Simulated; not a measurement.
# Br6C2H2, r2SCAN: a self-consistent calculation at fixed positions

Program: an electronic-structure code (development build), plane waves with its own PAW datasets. The cell is disordered. It was generated, and needn't be a real material.

## Input

Lengths are in Å, energies in eV and positions fractional. Keys for the starting density, mixing and convergence are left out.

```yaml
crystal:
  lattice:
    - [6.323655, -0.78416, -1.167529]
    - [-0.795755, 6.789457, 0.715277]
    - [0.07714, 1.009981, 6.417434]
  atoms:
    - { symbol: Br, position: [0.075502, 0.334823, 0.671974] }
    - { symbol: Br, position: [0.036487, 0.194726, 0.203236] }
    - { symbol: Br, position: [0.31001, 0.824578, 0.453888] }
    - { symbol: Br, position: [0.824306, 0.70424, 0.159253] }
    - { symbol: Br, position: [0.273745, 0.680065, 0.984338] }
    - { symbol: Br, position: [0.523305, 0.320518, 0.486019] }
    - { symbol: C, position: [0.860138, 0.685784, 0.634656] }
    - { symbol: C, position: [0.575725, 0.088189, 0.005322] }
    - { symbol: H, position: [0.743562, 0.916167, 0.761936] }
    - { symbol: H, position: [0.724618, 0.990368, 0.43967] }
kpoints:
  mp_grid: { grid: [3, 3, 3], shift: [0.5, 0.5, 0.0] }
magnetization:
  spin_polarized: false
scf:
  occupations: { method: cold, width: 0.0877 }
  lower_state_search: "off"
hamiltonian:
  pseudopotentials: { kind: paw }
  xc: r2scan
basis:
  ecutwfc: 500
```

## Result

- Free energy: -17271.0388 eV per cell, -1727.1039 eV per atom (its zero depends on the PAW datasets)
- Energy extrapolated to zero smearing: -17271.0392 eV per cell
- Valence electrons: 52
- k-points at the start of the run: 14
- Spin: not polarised

Electrons near each atom are the smooth valence density's integral over a sphere (radii in Å: Br 1.40, C 1.06, H 0.66). The spheres may overlap, only waves up to 11 Å⁻¹ are summed, and the values aren't ionic charges.

| Atom | Electrons |
|---|---|
| Br 1 | 5.78 |
| Br 2 | 5.77 |
| Br 3 | 5.77 |
| Br 4 | 5.78 |
| Br 5 | 5.76 |
| Br 6 | 5.78 |
| C 7 | 2.73 |
| C 8 | 2.71 |
| H 9 | 0.39 |
| H 10 | 0.36 |

Long-wave Fourier components of the smooth valence density, as its integral over the cell times exp(-iG·r), in electrons:

| h k l | d, Å | Re | Im |
|---|---|---|---|
| 0 1 0 | 6.491 | -1.82 | 2.10 |
| 0 0 1 | 6.229 | -3.04 | -3.81 |
| 1 0 0 | 6.217 | 3.58 | -3.12 |
| 0 1 1 | 5.085 | 2.83 | 0.71 |
| 1 -1 0 | 5.066 | -2.96 | 1.87 |
| 1 0 -1 | 4.716 | 0.90 | 1.30 |
| 1 -1 -1 | 4.603 | 0.72 | 8.88 |
| 1 0 1 | 4.141 | 3.67 | 0.81 |
| 1 1 0 | 4.074 | -2.34 | 0.03 |
| 0 1 -1 | 4.071 | 0.33 | 7.13 |
| 1 1 1 | 3.495 | -3.31 | -0.73 |
| 1 -1 1 | 3.487 | -3.16 | 1.79 |
| 1 1 -1 | 3.330 | 1.64 | 4.16 |
| 0 2 0 | 3.245 | -12.2 | -1.24 |

This state isn't known to be the ground state.
